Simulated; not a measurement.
# Li2Dy2Si4, r2SCAN: a self-consistent calculation at fixed positions

Program: an electronic-structure code (development build), plane waves with its own PAW datasets. The cell is a known structure type with other elements put in, at an estimated volume. It was generated, and needn't be a real material.

## Input

Lengths are in Å, energies in eV and positions fractional. Keys for the starting density, mixing and convergence are left out.

```yaml
crystal:
  lattice:
    - [0.0, 4.77765852, 0.0]
    - [4.77765852, 0.0, 0.0]
    - [2.38882926, 2.38882926, -6.00844373]
  atoms:
    - { symbol: Li, position: [0.625, 0.375, 0.25], spin: 0.0 }
    - { symbol: Li, position: [0.375, 0.625, 0.75], spin: 0.0 }
    - { symbol: Dy, position: [0.875, 0.125, 0.75], spin: 5.0 }
    - { symbol: Dy, position: [0.125, 0.875, 0.25], spin: 5.0 }
    - { symbol: Si, position: [0.33425, 0.08425, 0.8315], spin: 0.0 }
    - { symbol: Si, position: [0.08425, 0.33425, 0.3315], spin: 0.0 }
    - { symbol: Si, position: [0.66575, 0.91575, 0.1685], spin: 0.0 }
    - { symbol: Si, position: [0.91575, 0.66575, 0.6685], spin: 0.0 }
kpoints:
  mp_grid: { grid: [4, 4, 3], shift: [0.0, 0.0, 0.5] }
magnetization:
  spin_polarized: true
scf:
  occupations: { method: fermi_dirac, width: 0.0743 }
hamiltonian:
  pseudopotentials: { kind: paw }
  xc: r2scan
basis:
  ecutwfc: 500
```

## Result

- Free energy: -24197.6149 eV per cell, -3024.7019 eV per atom (its zero depends on the PAW datasets)
- Energy extrapolated to zero smearing: -24197.5913 eV per cell
- Valence electrons: 62
- k-points at the start of the run: 26 (the crystal's symmetry wasn't imposed)
- Spin: collinear
- Total spin moment of the cell: about 9.6 μB

Electrons near each atom are the smooth valence density's integral over a sphere (radii in Å: Li 1.40, Dy 1.40, Si 1.40). The spheres may overlap, only waves up to 11 Å⁻¹ are summed, and the values aren't ionic charges. The spin moments are the program's own, from other spheres that don't overlap.

| Atom | Electrons | Spin moment, μB |
|---|---|---|
| Li 1 | 3.03 | -0.02 |
| Li 2 | 3.03 | -0.02 |
| Dy 3 | 18.62 | 4.94 |
| Dy 4 | 18.62 | 4.94 |
| Si 5 | 3.59 | -0.04 |
| Si 6 | 3.59 | -0.04 |
| Si 7 | 3.60 | -0.06 |
| Si 8 | 3.60 | -0.06 |

Long-wave Fourier components of the smooth valence density, as its integral over the cell times exp(-iG·r), in electrons:

| h k l | d, Å | Re | Im |
|---|---|---|---|
| 0 1 0 | 4.440 | 20.7 | 0.00 |
| 0 1 1 | 4.440 | 20.7 | 0.00 |
| 1 0 0 | 4.440 | 20.7 | 0.00 |
| 1 0 1 | 4.440 | -20.7 | 0.00 |
| 0 1 2 | 3.070 | -13.1 | 0.01 |
| 0 1 -1 | 3.070 | -13.1 | -0.01 |
| 1 0 2 | 3.070 | -13.1 | 0.01 |
| 1 0 -1 | 3.070 | 13.1 | 0.01 |
| 0 0 2 | 3.004 | -31.1 | -0.02 |
| 1 1 0 | 2.945 | 24.9 | 0.02 |
| 1 1 2 | 2.945 | -24.9 | 0.02 |
| 1 -1 1 | 2.945 | -24.9 | 0.02 |
| 1 -1 -1 | 2.945 | 24.9 | 0.02 |
| 0 2 1 | 2.389 | 25.3 | 0.00 |

This state isn't known to be the ground state. An open f shell has many self-consistent states, and a run often ends in a higher one.
